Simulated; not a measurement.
# Gd2Mn2Si2, PBE: a self-consistent calculation at fixed positions

Program: an electronic-structure code (development build), plane waves with its own PAW datasets. The cell is strained, with displaced atoms. It was generated, and needn't be a real material.

## Input

Lengths are in Å, energies in eV and positions fractional. Keys for the starting density, mixing and convergence are left out.

```yaml
crystal:
  lattice:
    - [4.114964, -0.017089, -0.050338]
    - [-0.017089, 4.002002, 0.055703]
    - [-0.089746, 0.099311, 7.138328]
  atoms:
    - { symbol: Gd, position: [0.245562, 0.302895, 0.680759] }
    - { symbol: Gd, position: [0.708726, 0.709969, 0.334403] }
    - { symbol: Mn, position: [0.731087, 0.291177, 0.987257] }
    - { symbol: Mn, position: [0.319946, 0.72746, 0.995793] }
    - { symbol: Si, position: [0.289239, 0.291852, 0.214917] }
    - { symbol: Si, position: [0.751246, 0.731491, 0.727642] }
kpoints:
  mp_grid: { grid: [5, 5, 3], shift: [0.5, 0.5, 0.5] }
magnetization:
  spin_polarized: false
scf:
  occupations: { method: fermi_dirac }
  lower_state_search: "off"
hamiltonian:
  pseudopotentials: { kind: paw }
  xc: pbe
basis:
  ecutwfc: 420
```

## Result

- Free energy: -27720.1876 eV per cell, -4620.0313 eV per atom (its zero depends on the PAW datasets)
- Energy extrapolated to zero smearing: -27719.3424 eV per cell
- Valence electrons: 74
- k-points at the start of the run: 38
- Spin: not polarised

Electrons near each atom are the smooth valence density's integral over a sphere (radii in Å: Gd 1.40, Mn 1.40, Si 1.40). The spheres may overlap, only waves up to 11 Å⁻¹ are summed, and the values aren't ionic charges.

| Atom | Electrons |
|---|---|
| Gd 1 | 15.99 |
| Gd 2 | 15.99 |
| Mn 3 | 14.48 |
| Mn 4 | 14.55 |
| Si 5 | 3.53 |
| Si 6 | 3.44 |

Long-wave Fourier components of the smooth valence density, as its integral over the cell times exp(-iG·r), in electrons:

| h k l | d, Å | Re | Im |
|---|---|---|---|
| 0 0 1 | 7.135 | 13.3 | 2.26 |
| 1 0 0 | 4.114 | -10.2 | 0.72 |
| 0 1 0 | 4.001 | -13.1 | 0.67 |
| 1 0 -1 | 3.603 | -22.1 | -3.67 |
| 0 0 2 | 3.567 | 5.86 | 2.47 |
| 0 1 1 | 3.531 | 16.2 | -2.41 |
| 1 0 1 | 3.526 | 12.1 | 2.74 |
| 0 1 -1 | 3.449 | -19.0 | -0.34 |
| 1 -1 0 | 2.880 | 3.70 | 5.35 |
| 1 1 0 | 2.857 | -0.47 | -5.88 |
| 1 0 -2 | 2.729 | 12.5 | 5.08 |
| 1 -1 -1 | 2.705 | -22.9 | 1.47 |
| 0 1 2 | 2.700 | -14.3 | 1.56 |
| 1 0 2 | 2.663 | -20.3 | -0.32 |

This state isn't known to be the ground state.
